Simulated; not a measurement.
# CdHgB2, revPBE: a self-consistent calculation at fixed positions

Program: an electronic-structure code (development build), plane waves with its own PAW datasets. The cell is a known structure type with other elements put in, at an estimated volume. It was generated, and needn't be a real material.

## Input

Lengths are in Å, energies in eV and positions fractional. Keys for the starting density, mixing and convergence are left out.

```yaml
crystal:
  lattice:
    - [2.938094, 1.709472, 0.0]
    - [2.938094, -1.709472, 0.0]
    - [0.127973, 0.0, -5.818327]
  atoms:
    - { symbol: Cd, position: [0.0, 0.0, 0.0] }
    - { symbol: Hg, position: [0.5, 0.5, 0.5] }
    - { symbol: B, position: [0.3343, 0.3343, 0.2067] }
    - { symbol: B, position: [0.6657, 0.6657, 0.7933] }
kpoints:
  mp_grid: { grid: [6, 6, 3], shift: [0.0, 0.0, 0.5] }
magnetization:
  spin_polarized: false
scf:
  occupations: { method: methfessel_paxton, width: 0.0354 }
  lower_state_search: "off"
hamiltonian:
  pseudopotentials: { kind: paw }
  xc: revpbe
basis:
  ecutwfc: 420
```

## Result

- Free energy: -22390.9246 eV per cell, -5597.7312 eV per atom (its zero depends on the PAW datasets)
- Energy extrapolated to zero smearing: -22390.9245 eV per cell
- Valence electrons: 46
- k-points at the start of the run: 34
- Spin: not polarised

Electrons near each atom are the smooth valence density's integral over a sphere (radii in Å: Cd 1.40, Hg 1.40, B 1.15). The spheres may overlap, only waves up to 11 Å⁻¹ are summed, and the values aren't ionic charges.

| Atom | Electrons |
|---|---|
| Cd 1 | 19.19 |
| Hg 2 | 19.02 |
| B 3 | 2.79 |
| B 4 | 2.79 |

Long-wave Fourier components of the smooth valence density, as its integral over the cell times exp(-iG·r), in electrons:

| h k l | d, Å | Re | Im |
|---|---|---|---|
| 0 0 1 | 5.818 | 1.63 | 0.00 |
| 0 1 0 | 2.955 | -0.38 | 0.00 |
| 1 0 0 | 2.955 | -0.38 | 0.00 |
| 1 1 0 | 2.937 | 24.2 | 0.00 |
| 0 0 2 | 2.909 | 23.1 | 0.00 |
| 0 1 1 | 2.647 | 21.3 | 0.00 |
| 1 0 1 | 2.647 | 21.3 | 0.00 |
| 1 1 1 | 2.646 | 2.61 | 0.00 |
| 0 1 -1 | 2.623 | 24.5 | 0.00 |
| 1 0 -1 | 2.623 | 24.5 | 0.00 |
| 1 1 -1 | 2.599 | -0.85 | 0.00 |
| 1 1 2 | 2.090 | 18.6 | 0.00 |
| 0 1 2 | 2.085 | 1.45 | 0.00 |
| 1 0 2 | 2.085 | 1.45 | 0.00 |

This state isn't known to be the ground state.
